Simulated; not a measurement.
# Gd7S14Rb7, a composed functional: a self-consistent calculation at fixed positions

Program: an electronic-structure code (development build), plane waves with its own PAW datasets. The cell is a slab in vacuum. It was generated, and needn't be a real material.

## Input

Lengths are in Å, energies in eV and positions fractional. Keys for the starting density, mixing and convergence are left out.

```yaml
crystal:
  lattice:
    - [4.038731, 0.0, 0.0]
    - [-0.033845, 8.812922, 0.0]
    - [0.0, 0.0, 29.776865]
  atoms:
    - { symbol: Gd, position: [0.250792, 0.43482, 0.047352] }
    - { symbol: Gd, position: [0.819491, 0.170347, 0.144159] }
    - { symbol: Gd, position: [0.297474, 0.971752, 0.249455] }
    - { symbol: Gd, position: [0.847015, 0.754091, 0.346273] }
    - { symbol: Gd, position: [0.362899, 0.544321, 0.443306] }
    - { symbol: Gd, position: [0.900537, 0.331855, 0.545292] }
    - { symbol: Gd, position: [0.381952, 0.146039, 0.64197] }
    - { symbol: S, position: [0.754974, 0.611737, 0.048112] }
    - { symbol: S, position: [0.317724, 0.393171, 0.142221] }
    - { symbol: S, position: [0.864718, 0.197014, 0.243183] }
    - { symbol: S, position: [0.348296, 0.985229, 0.337153] }
    - { symbol: S, position: [0.815932, 0.75406, 0.438888] }
    - { symbol: S, position: [0.371527, 0.563796, 0.542789] }
    - { symbol: S, position: [0.890082, 0.353514, 0.638971] }
    - { symbol: S, position: [0.756325, 0.167935, 0.05609] }
    - { symbol: S, position: [0.288984, 0.005068, 0.154128] }
    - { symbol: S, position: [0.886161, 0.733666, 0.25404] }
    - { symbol: S, position: [0.369979, 0.567608, 0.356656] }
    - { symbol: S, position: [0.84588, 0.315341, 0.452111] }
    - { symbol: S, position: [0.345125, 0.128752, 0.543895] }
    - { symbol: S, position: [0.970983, 0.92725, 0.649049] }
    - { symbol: Rb, position: [0.265885, 0.900134, 0.0461] }
    - { symbol: Rb, position: [0.790219, 0.704702, 0.145889] }
    - { symbol: Rb, position: [0.358039, 0.464256, 0.244489] }
    - { symbol: Rb, position: [0.864302, 0.262951, 0.351924] }
    - { symbol: Rb, position: [0.337886, 0.059505, 0.449088] }
    - { symbol: Rb, position: [0.947033, 0.852204, 0.549066] }
    - { symbol: Rb, position: [0.404071, 0.633061, 0.651439] }
kpoints:
  mp_grid: { grid: [5, 2, 1], shift: [0.5, 0.0, 0.0] }
magnetization:
  spin_polarized: false
scf:
  occupations: { method: methfessel_paxton, width: 0.1287 }
  lower_state_search: "off"
hamiltonian:
  pseudopotentials: { kind: paw }
  xc: { exchange: pbe, correlation: pbe }
basis:
  ecutwfc: 420
```

## Result

- Free energy: -100817.8163 eV per cell, -3600.6363 eV per atom (its zero depends on the PAW datasets)
- Energy extrapolated to zero smearing: -100817.8511 eV per cell
- Valence electrons: 273
- k-points at the start of the run: 6
- Spin: not polarised

Electrons near each atom are the smooth valence density's integral over a sphere (radii in Å: Gd 1.40, S 1.32, Rb 1.40). The spheres may overlap, only waves up to 11 Å⁻¹ are summed, and the values aren't ionic charges.

| Atom | Electrons |
|---|---|
| Gd 1 | 15.85 |
| Gd 2 | 15.98 |
| Gd 3 | 15.83 |
| Gd 4 | 15.88 |
| Gd 5 | 15.85 |
| Gd 6 | 15.84 |
| Gd 7 | 15.83 |
| S 8 | 5.47 |
| S 9 | 5.31 |
| S 10 | 5.34 |
| S 11 | 5.37 |
| S 12 | 5.37 |
| S 13 | 5.29 |
| S 14 | 5.38 |
| S 15 | 5.30 |
| S 16 | 5.51 |
| S 17 | 5.36 |
| S 18 | 5.48 |
| S 19 | 5.39 |
| S 20 | 5.44 |
| S 21 | 5.33 |
| Rb 22 | 7.50 |
| Rb 23 | 7.50 |
| Rb 24 | 7.52 |
| Rb 25 | 7.51 |
| Rb 26 | 7.54 |
| Rb 27 | 7.52 |
| Rb 28 | 7.48 |

Long-wave Fourier components of the smooth valence density, as the integral over the cell of the density times exp(-iG·r), in electrons:

| h k l | d, Å | Re | Im |
|---|---|---|---|
| 0 0 1 | 29.777 | -58.7 | -84.2 |
| 0 0 2 | 14.888 | 22.5 | -56.8 |
| 0 0 3 | 9.926 | 12.9 | -5.14 |
| 0 1 0 | 8.813 | -2.11 | -17.8 |
| 0 1 1 | 8.451 | 16.8 | -7.78 |
| 0 1 -1 | 8.451 | -7.27 | 3.01 |
| 0 1 2 | 7.584 | -74.3 | -23.9 |
| 0 1 -2 | 7.584 | 5.07 | -0.52 |
| 0 0 4 | 7.444 | -19.3 | -16.7 |
| 0 1 3 | 6.590 | 10.0 | 45.0 |
| 0 1 -3 | 6.590 | -6.45 | -6.35 |
| 0 0 5 | 5.955 | 2.40 | -32.3 |
| 0 1 4 | 5.687 | -5.54 | 12.1 |
| 0 1 -4 | 5.687 | -8.18 | -1.40 |

This state isn't known to be the ground state. Spin polarisation was switched off, and a magnetic state may lie much lower.
